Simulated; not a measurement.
# Mg4F11K4, r2SCAN: a self-consistent calculation at fixed positions

Program: an electronic-structure code (development build), plane waves with its own PAW datasets. The cell is a crystal's, with a point defect. It was generated, and needn't be a real material.

## Input

Lengths are in Å, energies in eV and positions fractional. Keys for the starting density, mixing and convergence are left out.

```yaml
crystal:
  lattice:
    - [3.98364492, 3.98364492, 0.0]
    - [-3.98364492, 3.98364492, 0.0]
    - [0.0, 0.0, 7.96728983]
  atoms:
    - { symbol: Mg, position: [0.0, 0.0, 0.0] }
    - { symbol: Mg, position: [0.0, 0.0, 0.5] }
    - { symbol: Mg, position: [0.5, 0.5, 0.0], spin: 0.36 }
    - { symbol: Mg, position: [0.5, 0.5, 0.5], spin: 0.36 }
    - { symbol: F, position: [0.25, 0.75, 0.0] }
    - { symbol: F, position: [0.25, 0.75, 0.5] }
    - { symbol: F, position: [0.75, 0.25, 0.0] }
    - { symbol: F, position: [0.75, 0.25, 0.5] }
    - { symbol: F, position: [0.25, 0.25, 0.0] }
    - { symbol: F, position: [0.25, 0.25, 0.5] }
    - { symbol: F, position: [0.75, 0.75, 0.0] }
    - { symbol: F, position: [0.75, 0.75, 0.5] }
    - { symbol: F, position: [0.0, 0.0, 0.25] }
    - { symbol: F, position: [0.0, 0.0, 0.75] }
    - { symbol: F, position: [0.5, 0.5, 0.25] }
    - { symbol: K, position: [0.5, 0.0, 0.25] }
    - { symbol: K, position: [0.5, 0.0, 0.75] }
    - { symbol: K, position: [0.0, 0.5, 0.25] }
    - { symbol: K, position: [0.0, 0.5, 0.75] }
kpoints:
  mp_grid: { grid: [3, 3, 3], shift: [0.5, 0.5, 0.5] }
magnetization:
  spin_polarized: true
scf:
  occupations: { method: fermi_dirac }
  lower_state_search: "off"
hamiltonian:
  pseudopotentials: { kind: paw }
  xc: r2scan
basis:
  ecutwfc: 500
```

## Result

- Free energy: -22815.2394 eV per cell, -1200.8021 eV per atom (its zero depends on the PAW datasets)
- Valence electrons: 153
- Spin: collinear
- Total spin moment of the cell: about 1.0 μB

Electrons near each atom are the smooth valence density's integral over a sphere (radii in Å: Mg 1.40, F 0.96, K 1.40). The spheres may overlap, only waves up to 11 Å⁻¹ are summed, and the values aren't ionic charges. The spin moments are the program's own, from other spheres that don't overlap.

| Atom | Electrons | Spin moment, μB |
|---|---|---|
| Mg 1 | 9.87 | 0.00 |
| Mg 2 | 9.87 | 0.00 |
| Mg 3 | 9.67 | 0.02 |
| Mg 4 | 9.67 | 0.02 |
| F 5 | 6.78 | 0.01 |
| F 6 | 6.78 | 0.01 |
| F 7 | 6.78 | 0.01 |
| F 8 | 6.78 | 0.01 |
| F 9 | 6.78 | 0.01 |
| F 10 | 6.78 | 0.01 |
| F 11 | 6.78 | 0.01 |
| F 12 | 6.78 | 0.01 |
| F 13 | 6.79 | 0.00 |
| F 14 | 6.79 | 0.00 |
| F 15 | 6.79 | 0.00 |
| K 16 | 7.86 | 0.00 |
| K 17 | 7.87 | 0.03 |
| K 18 | 7.86 | 0.00 |
| K 19 | 7.87 | 0.03 |

Long-wave Fourier components of the smooth valence density, as its integral over the cell times exp(-iG·r), in electrons:

| h k l | d, Å | Re | Im |
|---|---|---|---|
| 0 0 1 | 7.967 | 0.00 | -6.74 |
| 0 1 0 | 5.634 | 6.52 | 0.00 |
| 1 0 0 | 5.634 | 6.52 | 0.00 |
| 0 1 1 | 4.600 | 0.00 | 6.29 |
| 0 1 -1 | 4.600 | 0.00 | -6.29 |
| 1 0 1 | 4.600 | 0.00 | 6.29 |
| 1 0 -1 | 4.600 | 0.00 | -6.29 |
| 1 1 0 | 3.984 | 25.2 | 0.00 |
| 1 -1 0 | 3.984 | 25.2 | 0.00 |
| 0 0 2 | 3.984 | 37.3 | 0.00 |
| 1 1 1 | 3.563 | 0.00 | -5.87 |
| 1 1 -1 | 3.563 | 0.00 | 5.87 |
| 1 -1 1 | 3.563 | 0.00 | -5.87 |
| 1 -1 -1 | 3.563 | 0.00 | 5.87 |

This state isn't known to be the ground state.
